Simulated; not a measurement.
# Cu2FeSnS4, LDA: a self-consistent calculation at fixed positions

Program: an electronic-structure code (development build), plane waves with its own PAW datasets. The cell matches entry 9004745 of the Crystallography Open Database, at 0.970 times its volume per atom.

## Input

Lengths are in Å, energies in eV and positions fractional. Keys for the starting density, mixing and convergence are left out.

```yaml
crystal:
  lattice:
    - [-2.69710114, 2.69710114, 5.30858001]
    - [2.69710114, -2.69710114, 5.30858001]
    - [2.69710114, 2.69710114, -5.30858001]
  atoms:
    - { symbol: Cu, position: [0.75, 0.25, 0.5] }
    - { symbol: Cu, position: [0.25, 0.75, 0.5] }
    - { symbol: Fe, position: [0.0, 0.0, 0.0] }
    - { symbol: Sn, position: [0.5, 0.5, 0.0] }
    - { symbol: S, position: [0.62593, 0.62593, 0.51162] }
    - { symbol: S, position: [0.37407, 0.88569, 0.0] }
    - { symbol: S, position: [0.11431, 0.11431, 0.48838] }
    - { symbol: S, position: [0.88569, 0.37407, 0.0] }
kpoints:
  mp_grid: { grid: [4, 4, 5], shift: [0.5, 0.5, 0.0] }
magnetization:
  spin_polarized: false
scf:
  occupations: { method: fermi_dirac, width: 0.0325 }
  lower_state_search: "off"
hamiltonian:
  pseudopotentials: { kind: paw }
  xc: lda
basis:
  ecutwfc: 420
```

## Result

- Free energy: -26890.3496 eV per cell, -3361.2937 eV per atom (its zero depends on the PAW datasets)
- Energy extrapolated to zero smearing: -26890.3327 eV per cell
- Valence electrons: 92
- k-points at the start of the run: 26
- Spin: not polarised

Electrons near each atom are the smooth valence density's integral over a sphere (radii in Å: Cu 1.40, Fe 1.40, Sn 1.40, S 1.32). The spheres may overlap, only waves up to 11 Å⁻¹ are summed, and the values aren't ionic charges.

| Atom | Electrons |
|---|---|
| Cu 1 | 18.79 |
| Cu 2 | 18.79 |
| Fe 3 | 15.74 |
| Sn 4 | 12.56 |
| S 5 | 5.45 |
| S 6 | 5.45 |
| S 7 | 5.45 |
| S 8 | 5.45 |

Long-wave Fourier components of the smooth valence density, as its integral over the cell times exp(-iG·r), in electrons:

| h k l | d, Å | Re | Im |
|---|---|---|---|
| 1 1 -1 | 5.309 | -10.1 | 0.00 |
| 0 1 0 | 4.809 | 3.40 | 0.00 |
| 0 1 -1 | 4.809 | 3.41 | 0.00 |
| 1 0 0 | 4.809 | 3.40 | 0.00 |
| 1 0 -1 | 4.809 | 3.41 | 0.00 |
| 0 0 1 | 3.814 | -9.47 | 0.00 |
| 1 -1 0 | 3.814 | -9.47 | 0.00 |
| 0 2 -1 | 3.098 | 49.4 | 10.9 |
| 1 1 0 | 3.098 | 49.4 | -10.9 |
| 1 1 -2 | 3.098 | 49.4 | -10.9 |
| 2 0 -1 | 3.098 | 49.4 | 10.9 |
| 1 2 -2 | 2.959 | 3.08 | 0.00 |
| 1 2 -1 | 2.959 | 3.08 | 0.00 |
| 2 1 -2 | 2.959 | 3.08 | 0.00 |

This state isn't known to be the ground state.
